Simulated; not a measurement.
# IrN6Ba2Ca, r2SCAN: a self-consistent calculation at fixed positions

Program: an electronic-structure code (development build), plane waves with its own PAW datasets. The cell is a known structure type with other elements put in, at an estimated volume. It was generated, and needn't be a real material.

## Input

Lengths are in Å, energies in eV and positions fractional. Keys for the starting density, mixing and convergence are left out.

```yaml
crystal:
  lattice:
    - [0.0, 4.216243, 4.216243]
    - [4.216243, 0.0, 4.216243]
    - [4.216243, 4.216243, 0.0]
  atoms:
    - { symbol: Ir, position: [0.5, 0.5, 0.5] }
    - { symbol: "N", position: [0.7326, 0.2674, 0.2674] }
    - { symbol: "N", position: [0.2674, 0.7326, 0.2674] }
    - { symbol: "N", position: [0.2674, 0.7326, 0.7326] }
    - { symbol: "N", position: [0.7326, 0.2674, 0.7326] }
    - { symbol: "N", position: [0.2674, 0.2674, 0.7326] }
    - { symbol: "N", position: [0.7326, 0.7326, 0.2674] }
    - { symbol: Ba, position: [0.25, 0.25, 0.25] }
    - { symbol: Ba, position: [0.75, 0.75, 0.75] }
    - { symbol: Ca, position: [0.0, 0.0, 0.0] }
kpoints:
  mp_grid: { grid: [4, 4, 4], shift: [0.0, 0.0, 0.0] }
magnetization:
  spin_polarized: false
scf:
  occupations: { method: methfessel_paxton, width: 0.1885 }
  lower_state_search: "off"
hamiltonian:
  pseudopotentials: { kind: paw }
  xc: r2scan
total_charge: -1
basis:
  ecutwfc: 500
```

## Result

- Free energy: -27994.7869 eV per cell, -2799.4787 eV per atom (its zero depends on the PAW datasets)
- Energy extrapolated to zero smearing: -27994.7872 eV per cell
- Valence electrons: 78
- k-points at the start of the run: 8
- Spin: not polarised

Electrons near each atom are the smooth valence density's integral over a sphere (radii in Å: Ir 1.40, N 1.02, Ba 1.40, Ca 1.40). The spheres may overlap, only waves up to 11 Å⁻¹ are summed, and the values aren't ionic charges.

| Atom | Electrons |
|---|---|
| Ir 1 | 16.95 |
| N 2 | 4.79 |
| N 3 | 4.79 |
| N 4 | 4.79 |
| N 5 | 4.79 |
| N 6 | 4.79 |
| N 7 | 4.79 |
| Ba 8 | 7.43 |
| Ba 9 | 7.43 |
| Ca 10 | 9.08 |

Long-wave Fourier components of the smooth valence density, as its integral over the cell times exp(-iG·r), in electrons:

| h k l | d, Å | Re | Im |
|---|---|---|---|
| 0 0 1 | 4.869 | -8.44 | 0.00 |
| 0 1 0 | 4.869 | -8.44 | 0.00 |
| 1 0 0 | 4.869 | -8.44 | 0.00 |
| 1 1 1 | 4.869 | -8.44 | 0.00 |
| 0 1 1 | 4.216 | 17.3 | 0.00 |
| 1 0 1 | 4.216 | 17.3 | 0.00 |
| 1 1 0 | 4.216 | 17.3 | 0.00 |
| 0 1 -1 | 2.981 | 15.5 | 0.00 |
| 1 0 -1 | 2.981 | 15.5 | 0.00 |
| 1 1 2 | 2.981 | 15.5 | 0.00 |
| 1 2 1 | 2.981 | 15.5 | 0.00 |
| 1 -1 0 | 2.981 | 15.5 | 0.00 |
| 2 1 1 | 2.981 | 15.5 | 0.00 |
| 0 1 2 | 2.542 | -2.62 | 0.00 |

This state isn't known to be the ground state.
